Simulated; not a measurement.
# H2Nb, CAM-B3LYP: a self-consistent calculation at fixed positions

Program: an electronic-structure code (development build), plane waves with its own PAW datasets. The cell is a crystal's, with a point defect. It was generated, and needn't be a real material.

## Input

Lengths are in Å, energies in eV and positions fractional. Keys for the starting density, mixing and convergence are left out.

```yaml
crystal:
  lattice:
    - [0.077297, 2.280173, 2.293939]
    - [2.428364, 0.018259, 2.352977]
    - [2.375127, 2.285974, 0.071496]
  atoms:
    - { symbol: H, position: [0.933706, 0.937184, 0.043371] }
    - { symbol: H, position: [0.282669, 0.212641, 0.237274] }
    - { symbol: Nb, position: [0.735442, 0.746711, 0.704988] }
kpoints:
  mp_grid: { grid: [4, 4, 4], shift: [0, 0, 0] }
magnetization:
  spin_polarized: false
scf:
  occupations: { method: fermi_dirac }
hamiltonian:
  pseudopotentials: { kind: paw }
  xc: cam_b3lyp
basis:
  ecutwfc: 420
```

## Result

The hybrid ran on the mesh above. Its free energy and density were then corrected to a 7×7×7 mesh, by adding the change that a BLYP run showed between the two meshes.

- Free energy: -4598.3715 eV per cell, -1532.7905 eV per atom (its zero depends on the PAW datasets)
- Valence electrons: 15
- k-points at the start of the run: 36
- Spin: not polarised

Electrons near each atom are the smooth valence density's integral over a sphere (radii in Å: H 0.66, Nb 1.40). The spheres may overlap, only waves up to 11 Å⁻¹ are summed, and the values aren't ionic charges.

| Atom | Electrons |
|---|---|
| H 1 | 0.78 |
| H 2 | 0.62 |
| Nb 3 | 11.33 |

Long-wave Fourier components of the smooth valence density, as its integral over the cell times exp(-iG·r), in electrons:

| h k l | d, Å | Re | Im |
|---|---|---|---|
| 1 1 1 | 2.727 | 2.77 | -4.64 |
| 0 1 0 | 2.698 | 0.58 | 5.60 |
| 0 0 1 | 2.619 | -1.04 | 4.66 |
| 1 0 0 | 2.610 | -0.13 | 5.35 |
| 0 1 1 | 2.360 | -4.57 | -1.55 |
| 1 1 0 | 2.285 | -4.71 | -0.12 |
| 1 0 1 | 2.274 | -4.17 | -1.54 |
| 1 2 1 | 1.690 | 2.82 | 1.42 |
| 1 1 2 | 1.646 | 2.48 | 1.58 |
| 1 -1 0 | 1.629 | 2.93 | 0.02 |
| 2 1 1 | 1.616 | 2.51 | 1.31 |
| 0 1 -1 | 1.608 | 2.71 | -0.29 |
| 1 0 -1 | 1.597 | 2.72 | -0.26 |
| 1 2 2 | 1.442 | -0.73 | 1.17 |

This state isn't known to be the ground state.
